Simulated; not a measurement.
# AuSe, HSE06: a self-consistent calculation at fixed positions

Program: an electronic-structure code (development build), plane waves with its own PAW datasets. The cell is a known structure type with other elements put in, at an estimated volume. It was generated, and needn't be a real material.

## Input

Lengths are in Å, energies in eV and positions fractional. Keys for the starting density, mixing and convergence are left out.

```yaml
crystal:
  lattice:
    - [0.0, 2.671949, 2.671949]
    - [2.671949, 0.0, 2.671949]
    - [2.671949, 2.671949, 0.0]
  atoms:
    - { symbol: Au, position: [0.5, 0.5, 0.5] }
    - { symbol: Se, position: [0.0, 0.0, 0.0] }
kpoints:
  mp_grid: { grid: [4, 4, 4], shift: [0, 0, 0] }
magnetization:
  spin_polarized: false
scf:
  occupations: { method: fermi_dirac }
hamiltonian:
  pseudopotentials: { kind: paw }
  xc: hse06
basis:
  ecutwfc: 420
```

## Result

The hybrid ran on the mesh above. Its free energy and density were then corrected to a 6×6×6 mesh, by adding the change that a PBE run showed between the two meshes.

- Free energy: -18622.4027 eV per cell, -9311.2014 eV per atom (its zero depends on the PAW datasets)
- Valence electrons: 35
- k-points at the start of the run: 8
- Spin: not polarised

Electrons near each atom are the smooth valence density's integral over a sphere (radii in Å: Au 1.40, Se 1.40). The spheres may overlap, only waves up to 11 Å⁻¹ are summed, and the values aren't ionic charges.

| Atom | Electrons |
|---|---|
| Au 1 | 17.92 |
| Se 2 | 15.09 |

Long-wave Fourier components of the smooth valence density, as the integral over the cell of the density times exp(-iG·r), in electrons:

| h k l | d, Å | Re | Im |
|---|---|---|---|
| 0 0 1 | 3.085 | -0.98 | 0.00 |
| 0 1 0 | 3.085 | -0.98 | 0.00 |
| 1 0 0 | 3.085 | -0.98 | 0.00 |
| 1 1 1 | 3.085 | -0.98 | 0.00 |
| 0 1 1 | 2.672 | 20.5 | 0.00 |
| 1 0 1 | 2.672 | 20.5 | 0.00 |
| 1 1 0 | 2.672 | 20.5 | 0.00 |
| 0 1 -1 | 1.889 | 13.7 | 0.00 |
| 1 0 -1 | 1.889 | 13.7 | 0.00 |
| 1 1 2 | 1.889 | 13.7 | 0.00 |
| 1 2 1 | 1.889 | 13.7 | 0.00 |
| 1 -1 0 | 1.889 | 13.7 | 0.00 |
| 2 1 1 | 1.889 | 13.7 | 0.00 |
| 1 1 -1 | 1.611 | 1.58 | 0.00 |

This state isn't known to be the ground state.
